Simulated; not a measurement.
# Li4Ge2Te2O12, PBE: a self-consistent calculation at fixed positions

Program: an electronic-structure code (development build), plane waves with its own PAW datasets. The cell is a slab in vacuum. It was generated, and needn't be a real material.

## Input

Lengths are in Å, energies in eV and positions fractional. Keys for the starting density, mixing and convergence are left out.

```yaml
crystal:
  lattice:
    - [4.849613, 0.0, 0.0]
    - [-2.318087, -4.920357, 0.0]
    - [0.0, 0.0, 25.48862769]
  atoms:
    - { symbol: Li, position: [0.42853, 0.811029, 0.3969023] }
    - { symbol: Li, position: [0.813112, 0.54367, 0.55409276] }
    - { symbol: Li, position: [0.060103, 0.077765, 0.35507006] }
    - { symbol: Li, position: [0.430257, 0.803556, 0.51271777] }
    - { symbol: Ge, position: [0.711133, 0.370637, 0.42780736] }
    - { symbol: Ge, position: [0.08872, 0.111678, 0.58685845] }
    - { symbol: Te, position: [0.156639, 0.249811, 0.47963408] }
    - { symbol: Te, position: [0.516216, 0.981961, 0.63928085] }
    - { symbol: O, position: [0.127161, 0.542339, 0.44512407] }
    - { symbol: O, position: [0.491353, 0.281831, 0.60522412] }
    - { symbol: O, position: [0.581405, 0.484378, 0.48680758] }
    - { symbol: O, position: [0.952649, 0.210621, 0.64492994] }
    - { symbol: O, position: [0.715906, 0.653482, 0.38563259] }
    - { symbol: O, position: [0.09197, 0.383747, 0.54512826] }
    - { symbol: O, position: [0.292458, 0.1419, 0.42141545] }
    - { symbol: O, position: [0.663984, 0.872291, 0.57786467] }
    - { symbol: O, position: [0.767025, 0.233409, 0.36645289] }
    - { symbol: O, position: [0.159832, 0.971416, 0.52521761] }
    - { symbol: O, position: [0.738544, 0.070384, 0.4627406] }
    - { symbol: O, position: [0.121072, 0.811607, 0.62063512] }
kpoints:
  mp_grid: { grid: [4, 4, 1], shift: [0.0, 0.0, 0.0] }
magnetization:
  spin_polarized: false
scf:
  occupations: { method: fermi_dirac }
hamiltonian:
  pseudopotentials: { kind: paw }
  xc: pbe
basis:
  ecutwfc: 420
```

## Result

- Free energy: -30172.5753 eV per cell, -1508.6288 eV per atom (its zero depends on the PAW datasets)
- Energy extrapolated to zero smearing: -30172.4392 eV per cell
- Valence electrons: 144
- k-points at the start of the run: 10
- Spin: not polarised

Electrons near each atom are the smooth valence density's integral over a sphere (radii in Å: Li 1.40, Ge 1.40, Te 1.40, O 0.95). The spheres may overlap, only waves up to 11 Å⁻¹ are summed, and the values aren't ionic charges.

| Atom | Electrons |
|---|---|
| Li 1 | 3.10 |
| Li 2 | 3.33 |
| Li 3 | 2.89 |
| Li 4 | 3.48 |
| Ge 5 | 14.99 |
| Ge 6 | 15.19 |
| Te 7 | 15.87 |
| Te 8 | 15.11 |
| O 9 | 5.85 |
| O 10 | 5.81 |
| O 11 | 5.84 |
| O 12 | 5.76 |
| O 13 | 5.52 |
| O 14 | 5.87 |
| O 15 | 5.90 |
| O 16 | 5.79 |
| O 17 | 5.58 |
| O 18 | 5.84 |
| O 19 | 5.81 |
| O 20 | 5.83 |

Long-wave Fourier components of the smooth valence density, as its integral over the cell times exp(-iG·r), in electrons:

| h k l | d, Å | Re | Im |
|---|---|---|---|
| 0 0 1 | 25.489 | -121 | 11.2 |
| 0 0 2 | 12.744 | 65.3 | -12.5 |
| 0 0 3 | 8.496 | -7.06 | 1.95 |
| 0 0 4 | 6.372 | -26.9 | 13.4 |
| 0 0 5 | 5.098 | 29.2 | -23.7 |
| 0 1 0 | 4.920 | 17.0 | -34.0 |
| 0 1 1 | 4.831 | -13.0 | 48.8 |
| 0 1 -1 | 4.831 | -7.83 | 10.6 |
| 0 1 2 | 4.590 | 0.81 | -47.4 |
| 0 1 -2 | 4.590 | -9.54 | 9.08 |
| 1 0 0 | 4.387 | 5.42 | 0.17 |
| 1 0 1 | 4.324 | 3.63 | 2.57 |
| 1 0 -1 | 4.324 | -16.1 | 2.16 |
| 1 -1 0 | 4.312 | 3.04 | 1.92 |

This state isn't known to be the ground state.
